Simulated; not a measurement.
# BiEr, PBE: a self-consistent calculation at fixed positions

Program: an electronic-structure code (development build), plane waves with its own PAW datasets. The cell is strained, with displaced atoms. It was generated, and needn't be a real material.

## Input

Lengths are in Å, energies in eV and positions fractional. Keys for the starting density, mixing and convergence are left out.

```yaml
crystal:
  lattice:
    - [-0.023335, 3.056128, 2.994787]
    - [3.016072, -0.032182, 3.003634]
    - [2.992634, 3.041537, -0.008744]
  atoms:
    - { symbol: Bi, position: [0.982346, 0.017636, 0.951349], spin: 0.0 }
    - { symbol: Er, position: [0.39592, 0.527409, 0.541509], spin: 3.0 }
kpoints:
  mp_grid: { grid: [5, 5, 5], shift: [0.0, 0.0, 0.5] }
magnetization:
  spin_polarized: true
scf:
  occupations: { method: fermi_dirac }
hamiltonian:
  pseudopotentials: { kind: paw }
  xc: pbe
basis:
  ecutwfc: 420
```

## Result

- Free energy: -24484.6135 eV per cell, -12242.3067 eV per atom (its zero depends on the PAW datasets)
- Energy extrapolated to zero smearing: -24484.5537 eV per cell
- Valence electrons: 37
- k-points at the start of the run: 63
- Spin: collinear
- Total spin moment of the cell: about 2.7 μB

Electrons near each atom are the smooth valence density's integral over a sphere (radii in Å: Bi 1.40, Er 1.40). The spheres may overlap, only waves up to 11 Å⁻¹ are summed, and the values aren't ionic charges. The spin moments are the program's own, from other spheres that don't overlap.

| Atom | Electrons | Spin moment, μB |
|---|---|---|
| Bi 1 | 13.19 | 0.01 |
| Er 2 | 20.05 | 2.62 |

Long-wave Fourier components of the smooth valence density, as its integral over the cell times exp(-iG·r), in electrons:

| h k l | d, Å | Re | Im |
|---|---|---|---|
| 0 1 0 | 3.521 | -6.40 | 1.70 |
| 1 0 0 | 3.507 | -3.35 | -8.63 |
| 0 0 1 | 3.485 | -6.47 | 6.87 |
| 1 1 1 | 3.472 | -6.62 | -0.69 |
| 1 0 1 | 3.065 | 21.0 | 8.90 |
| 0 1 1 | 3.016 | 20.9 | -4.52 |
| 1 1 0 | 3.003 | 20.7 | 6.68 |
| 1 -1 0 | 2.166 | 12.4 | 9.27 |
| 0 1 -1 | 2.151 | 15.5 | -1.01 |
| 2 1 1 | 2.139 | 11.5 | 10.4 |
| 1 1 2 | 2.133 | 14.9 | 2.35 |
| 1 0 -1 | 2.128 | 11.4 | 7.72 |
| 1 2 1 | 2.128 | 15.6 | 1.46 |
| 1 -1 1 | 1.853 | -4.70 | -3.15 |

This state isn't known to be the ground state. An open f shell has many self-consistent states, and a run often ends in a higher one.
